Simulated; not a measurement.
# TmGe2Re2, PBE: a self-consistent calculation at fixed positions

Program: an electronic-structure code (development build), plane waves with its own PAW datasets. The cell is a known structure type with other elements put in, then strained and with its atoms displaced. It was generated, and needn't be a real material.

## Input

Lengths are in Å, energies in eV and positions fractional. Keys for the starting density, mixing and convergence are left out.

```yaml
crystal:
  lattice:
    - [0.044001, 4.239898, 0.008075]
    - [4.276187, 0.044001, -0.076705]
    - [2.247758, 2.13272, -4.984378]
  atoms:
    - { symbol: Tm, position: [0.000235, 0.028979, 0.936983] }
    - { symbol: Ge, position: [0.368818, 0.3762, 0.213062] }
    - { symbol: Ge, position: [0.71233, 0.610213, 0.741864] }
    - { symbol: Re, position: [0.708067, 0.268552, 0.47937] }
    - { symbol: Re, position: [0.258223, 0.798912, 0.534939] }
kpoints:
  mp_grid: { grid: [5, 5, 4], shift: [0.5, 0.0, 0.5] }
magnetization:
  spin_polarized: true
scf:
  occupations: { method: fermi_dirac }
hamiltonian:
  pseudopotentials: { kind: paw }
  xc: pbe
basis:
  ecutwfc: 420
```

## Result

- Free energy: -43236.0910 eV per cell, -8647.2182 eV per atom (its zero depends on the PAW datasets)
- Energy extrapolated to zero smearing: -43235.9474 eV per cell
- Valence electrons: 81
- k-points at the start of the run: 50
- Spin: collinear
- Total spin moment of the cell: about 1.4 μB

Electrons near each atom are the smooth valence density's integral over a sphere (radii in Å: Tm 1.40, Ge 1.40, Re 1.40). The spheres may overlap, only waves up to 11 Å⁻¹ are summed, and the values aren't ionic charges. The spin moments are the program's own, from other spheres that don't overlap.

| Atom | Electrons | Spin moment, μB |
|---|---|---|
| Tm 1 | 20.94 | 1.42 |
| Ge 2 | 13.53 | 0.00 |
| Ge 3 | 13.90 | 0.00 |
| Re 4 | 13.80 | 0.00 |
| Re 5 | 14.04 | 0.01 |

Long-wave Fourier components of the smooth valence density, as its integral over the cell times exp(-iG·r), in electrons:

| h k l | d, Å | Re | Im |
|---|---|---|---|
| 0 0 1 | 4.948 | -3.30 | 8.93 |
| 0 1 1 | 3.975 | -3.88 | 2.30 |
| 1 0 0 | 3.903 | 4.66 | 2.23 |
| 1 0 1 | 3.891 | 3.19 | 9.66 |
| 0 1 0 | 3.873 | 3.22 | -4.33 |
| 1 1 1 | 3.041 | 18.9 | 4.35 |
| 1 -1 0 | 2.979 | 17.2 | -7.75 |
| 0 1 2 | 2.657 | 28.2 | 10.0 |
| 1 1 2 | 2.617 | 30.4 | 6.51 |
| 1 0 -1 | 2.609 | 26.8 | -11.4 |
| 1 0 2 | 2.598 | 8.73 | 10.2 |
| 1 -1 -1 | 2.584 | 22.6 | 3.78 |
| 0 1 -1 | 2.567 | 23.4 | -9.01 |
| 1 1 0 | 2.566 | 22.9 | -3.07 |

This state isn't known to be the ground state. An open f shell has many self-consistent states, and a run often ends in a higher one.
